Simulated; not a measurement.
# Cs2Cd2Br5Cl, B3LYP: a self-consistent calculation at fixed positions

Program: an electronic-structure code (development build), plane waves with its own PAW datasets. The cell is a crystal's, with a point defect. It was generated, and needn't be a real material.

## Input

Lengths are in Å, energies in eV and positions fractional. Keys for the starting density, mixing and convergence are left out.

```yaml
crystal:
  lattice:
    - [4.010655, 6.790389, -0.05787]
    - [-3.820586, 6.680653, 0.039926]
    - [-0.085318, -0.009038, 6.731372]
  atoms:
    - { symbol: Cs, position: [0.337646, 0.317145, 0.636564] }
    - { symbol: Cs, position: [0.63525, 0.657202, 0.110127] }
    - { symbol: Cd, position: [0.003976, 0.983071, 0.369889] }
    - { symbol: Cd, position: [0.052847, 0.959664, 0.894964] }
    - { symbol: Br, position: [0.349416, 0.798818, 0.632259] }
    - { symbol: Br, position: [0.161959, 0.145826, 0.147509] }
    - { symbol: Cl, position: [0.845112, 0.294352, 0.620392] }
    - { symbol: Br, position: [0.653641, 0.123451, 0.136061] }
    - { symbol: Br, position: [0.830423, 0.891004, 0.610716] }
    - { symbol: Br, position: [0.132782, 0.720586, 0.158144] }
kpoints:
  mp_grid: { grid: [2, 2, 2], shift: [0, 0, 0] }
magnetization:
  spin_polarized: false
scf:
  occupations: { method: fermi_dirac, width: 0.1054 }
hamiltonian:
  pseudopotentials: { kind: paw }
  xc: b3lyp
basis:
  ecutwfc: 420
```

## Result

The hybrid ran on the mesh above. Its free energy and density were then corrected to a 3×3×3 mesh, by adding the change that a BLYP run showed between the two meshes.

- Free energy: -42976.7600 eV per cell, -4297.6760 eV per atom (its zero depends on the PAW datasets)
- Valence electrons: 100
- k-points at the start of the run: 8
- Spin: not polarised

Electrons near each atom are the smooth valence density's integral over a sphere (radii in Å: Cs 1.40, Cd 1.40, Br 1.40, Cl 1.28). The spheres may overlap, only waves up to 11 Å⁻¹ are summed, and the values aren't ionic charges.

| Atom | Electrons |
|---|---|
| Cs 1 | 6.66 |
| Cs 2 | 6.67 |
| Cd 3 | 18.94 |
| Cd 4 | 18.72 |
| Br 5 | 6.12 |
| Br 6 | 6.16 |
| Cl 7 | 6.21 |
| Br 8 | 6.11 |
| Br 9 | 6.20 |
| Br 10 | 6.41 |

Long-wave Fourier components of the smooth valence density, as its integral over the cell times exp(-iG·r), in electrons:

| h k l | d, Å | Re | Im |
|---|---|---|---|
| 1 0 0 | 6.851 | 33.7 | -5.95 |
| 1 1 0 | 6.734 | 39.4 | 0.46 |
| 0 0 1 | 6.730 | 0.30 | -3.01 |
| 0 1 0 | 6.686 | 40.4 | 6.22 |
| 1 0 -1 | 4.857 | -3.54 | 0.13 |
| 0 1 1 | 4.792 | 3.14 | 1.20 |
| 1 1 -1 | 4.765 | -1.05 | -3.33 |
| 1 1 1 | 4.755 | 0.96 | -5.48 |
| 1 0 1 | 4.747 | 2.42 | -7.04 |
| 0 1 -1 | 4.696 | -0.34 | 8.80 |
| 2 1 0 | 3.942 | 30.9 | -3.66 |
| 1 -1 0 | 3.913 | 28.9 | -8.06 |
| 1 2 0 | 3.848 | 31.0 | 13.0 |
| 2 0 0 | 3.426 | 15.9 | -9.86 |

This state isn't known to be the ground state.
